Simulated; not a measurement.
# Rh4B6, BLYP: a self-consistent calculation at fixed positions

Program: an electronic-structure code (development build), plane waves with its own PAW datasets. The cell is a known structure type with other elements put in, then strained and with its atoms displaced. It was generated, and needn't be a real material.

## Input

Lengths are in Å, energies in eV and positions fractional. Keys for the starting density, mixing and convergence are left out.

```yaml
crystal:
  lattice:
    - [1.39942, 2.522777, 0.073244]
    - [-1.393943, 2.519615, 0.061581]
    - [0.051439, 0.343308, 12.538989]
  atoms:
    - { symbol: Rh, position: [0.376703, 0.31502, 0.121869] }
    - { symbol: Rh, position: [0.680026, 0.682554, 0.64278] }
    - { symbol: Rh, position: [0.391447, 0.279168, 0.343617] }
    - { symbol: Rh, position: [0.623515, 0.742902, 0.85063] }
    - { symbol: B, position: [0.313114, 0.403844, 0.984992] }
    - { symbol: B, position: [0.705396, 0.694199, 0.462127] }
    - { symbol: B, position: [0.313909, 0.351572, 0.538255] }
    - { symbol: B, position: [0.680819, 0.62717, 0.006801] }
    - { symbol: B, position: [0.236965, 0.369872, 0.744337] }
    - { symbol: B, position: [0.677754, 0.632496, 0.253673] }
kpoints:
  mp_grid: { grid: [7, 7, 2], shift: [0.5, 0.5, 0.5] }
magnetization:
  spin_polarized: false
scf:
  occupations: { method: fermi_dirac, width: 0.1095 }
  lower_state_search: "off"
hamiltonian:
  pseudopotentials: { kind: paw }
  xc: blyp
basis:
  ecutwfc: 420
```

## Result

- Free energy: -26601.2042 eV per cell, -2660.1204 eV per atom (its zero depends on the PAW datasets)
- Energy extrapolated to zero smearing: -26601.1004 eV per cell
- Valence electrons: 86
- k-points at the start of the run: 49
- Spin: not polarised

Electrons near each atom are the smooth valence density's integral over a sphere (radii in Å: Rh 1.40, B 1.15). The spheres may overlap, only waves up to 11 Å⁻¹ are summed, and the values aren't ionic charges.

| Atom | Electrons |
|---|---|
| Rh 1 | 17.15 |
| Rh 2 | 17.30 |
| Rh 3 | 17.20 |
| Rh 4 | 17.07 |
| B 5 | 4.33 |
| B 6 | 3.21 |
| B 7 | 3.36 |
| B 8 | 4.00 |
| B 9 | 3.63 |
| B 10 | 3.41 |

Long-wave Fourier components of the smooth valence density, as its integral over the cell times exp(-iG·r), in electrons:

| h k l | d, Å | Re | Im |
|---|---|---|---|
| 0 0 1 | 12.525 | 2.20 | 1.20 |
| 0 0 2 | 6.263 | -8.71 | -1.29 |
| 0 0 3 | 4.175 | 4.91 | -2.12 |
| 0 0 4 | 3.131 | -30.3 | -10.1 |
| 1 1 0 | 2.518 | -22.7 | 2.83 |
| 0 0 5 | 2.505 | -5.99 | -3.04 |
| 1 1 1 | 2.495 | 21.9 | -2.26 |
| 1 0 0 | 2.445 | -24.7 | 2.34 |
| 1 1 -1 | 2.444 | -19.7 | 5.62 |
| 0 1 0 | 2.441 | -12.9 | 0.36 |
| 1 0 1 | 2.415 | -19.7 | -0.16 |
| 0 1 1 | 2.404 | -24.1 | -0.33 |
| 0 1 -1 | 2.387 | 23.2 | -1.24 |
| 1 0 -1 | 2.385 | 14.9 | -5.10 |

This state isn't known to be the ground state.
